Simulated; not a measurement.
# F8W2K4, r2SCAN: a self-consistent calculation at fixed positions

Program: an electronic-structure code (development build), plane waves with its own PAW datasets. The cell is a known structure type with other elements put in, at an estimated volume. It was generated, and needn't be a real material.

## Input

Lengths are in Å, energies in eV and positions fractional. Keys for the starting density, mixing and convergence are left out.

```yaml
crystal:
  lattice:
    - [0.0, 6.346934, 0.0]
    - [6.440501, -3.173467, 0.0]
    - [3.440485, 0.0, -7.066565]
  atoms:
    - { symbol: F, position: [0.336, 0.672, 0.623] }
    - { symbol: F, position: [0.664, 0.328, 0.377] }
    - { symbol: W, position: [0.1755, 0.351, 0.7725] }
    - { symbol: W, position: [0.8245, 0.649, 0.2275] }
    - { symbol: F, position: [0.084, 0.168, 0.649] }
    - { symbol: F, position: [0.916, 0.832, 0.351] }
    - { symbol: F, position: [0.38, 0.282, 0.926] }
    - { symbol: F, position: [0.098, 0.718, 0.074] }
    - { symbol: F, position: [0.62, 0.718, 0.074] }
    - { symbol: F, position: [0.902, 0.282, 0.926] }
    - { symbol: K, position: [0.846, 0.692, 0.741] }
    - { symbol: K, position: [0.154, 0.308, 0.259] }
    - { symbol: K, position: [0.51, 0.02, 0.765] }
    - { symbol: K, position: [0.49, 0.98, 0.235] }
kpoints:
  mp_grid: { grid: [3, 3, 3], shift: [0.0, 0.5, 0.5] }
magnetization:
  spin_polarized: false
scf:
  occupations: { method: gaussian, width: 0.2971 }
  lower_state_search: "off"
hamiltonian:
  pseudopotentials: { kind: paw }
  xc: r2scan
basis:
  ecutwfc: 500
```

## Result

- Free energy: -33441.2723 eV per cell, -2388.6623 eV per atom (its zero depends on the PAW datasets)
- Energy extrapolated to zero smearing: -33440.9792 eV per cell
- Valence electrons: 120
- k-points at the start of the run: 10
- Spin: not polarised

Electrons near each atom are the smooth valence density's integral over a sphere (radii in Å: F 0.96, W 1.40, K 1.40). The spheres may overlap, only waves up to 11 Å⁻¹ are summed, and the values aren't ionic charges.

| Atom | Electrons |
|---|---|
| F 1 | 6.79 |
| F 2 | 6.79 |
| W 3 | 13.47 |
| W 4 | 13.47 |
| F 5 | 6.82 |
| F 6 | 6.82 |
| F 7 | 6.80 |
| F 8 | 6.80 |
| F 9 | 6.80 |
| F 10 | 6.80 |
| K 11 | 7.81 |
| K 12 | 7.81 |
| K 13 | 7.81 |
| K 14 | 7.81 |

Long-wave Fourier components of the smooth valence density, as its integral over the cell times exp(-iG·r), in electrons:

| h k l | d, Å | Re | Im |
|---|---|---|---|
| 0 0 1 | 7.067 | 10.3 | 0.00 |
| 0 1 1 | 5.928 | 15.0 | 0.00 |
| 0 1 0 | 5.791 | -9.41 | 0.00 |
| 1 0 0 | 5.566 | 9.63 | 0.00 |
| 1 -1 0 | 5.566 | 9.63 | 0.00 |
| 1 0 1 | 4.902 | 18.9 | 0.00 |
| 1 -1 -1 | 4.902 | 18.9 | 0.00 |
| 1 0 -1 | 3.984 | -19.6 | 0.00 |
| 1 -1 1 | 3.984 | -19.6 | 0.00 |
| 0 1 2 | 3.860 | 23.4 | 0.00 |
| 0 1 -1 | 3.747 | -19.9 | 0.00 |
| 1 1 1 | 3.539 | -9.86 | 0.00 |
| 1 -2 -1 | 3.539 | -9.86 | 0.00 |
| 0 0 2 | 3.533 | -27.9 | 0.00 |

This state isn't known to be the ground state.
